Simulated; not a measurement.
# LuGe, r2SCAN: a self-consistent calculation at fixed positions

Program: an electronic-structure code (development build), plane waves with its own PAW datasets. The cell is a known structure type with other elements put in, at an estimated volume. It was generated, and needn't be a real material.

## Input

Lengths are in Å, energies in eV and positions fractional. Keys for the starting density, mixing and convergence are left out.

```yaml
crystal:
  lattice:
    - [0.0, 2.832356, 2.832356]
    - [2.832356, 0.0, 2.832356]
    - [2.832356, 2.832356, 0.0]
  atoms:
    - { symbol: Lu, position: [0.0, 0.0, 0.0] }
    - { symbol: Ge, position: [0.5, 0.5, 0.5] }
kpoints:
  mp_grid: { grid: [6, 6, 6], shift: [0.0, 0.0, 0.0] }
magnetization:
  spin_polarized: false
scf:
  occupations: { method: fermi_dirac, width: 0.0185 }
  lower_state_search: "off"
hamiltonian:
  pseudopotentials: { kind: paw }
  xc: r2scan
basis:
  ecutwfc: 500
```

## Result

- Free energy: -19047.9658 eV per cell, -9523.9829 eV per atom (its zero depends on the PAW datasets)
- Energy extrapolated to zero smearing: -19047.9649 eV per cell
- Valence electrons: 39
- k-points at the start of the run: 16
- Spin: not polarised

Electrons near each atom are the smooth valence density's integral over a sphere (radii in Å: Lu 1.40, Ge 1.40). The spheres may overlap, only waves up to 11 Å⁻¹ are summed, and the values aren't ionic charges.

| Atom | Electrons |
|---|---|
| Lu 1 | 22.88 |
| Ge 2 | 13.03 |

Long-wave Fourier components of the smooth valence density, as its integral over the cell times exp(-iG·r), in electrons:

| h k l | d, Å | Re | Im |
|---|---|---|---|
| 0 0 1 | 3.271 | 7.79 | 0.00 |
| 0 1 0 | 3.271 | 7.79 | 0.00 |
| 1 0 0 | 3.271 | 7.79 | 0.00 |
| 1 1 1 | 3.271 | 7.79 | 0.00 |
| 0 1 1 | 2.832 | 25.9 | 0.00 |
| 1 0 1 | 2.832 | 25.9 | 0.00 |
| 1 1 0 | 2.832 | 25.9 | 0.00 |
| 0 1 -1 | 2.003 | 19.9 | 0.00 |
| 1 0 -1 | 2.003 | 19.9 | 0.00 |
| 1 1 2 | 2.003 | 19.9 | 0.00 |
| 1 2 1 | 2.003 | 19.9 | 0.00 |
| 1 -1 0 | 2.003 | 19.9 | 0.00 |
| 2 1 1 | 2.003 | 19.9 | 0.00 |
| 0 1 2 | 1.708 | 4.15 | 0.00 |

This state isn't known to be the ground state.
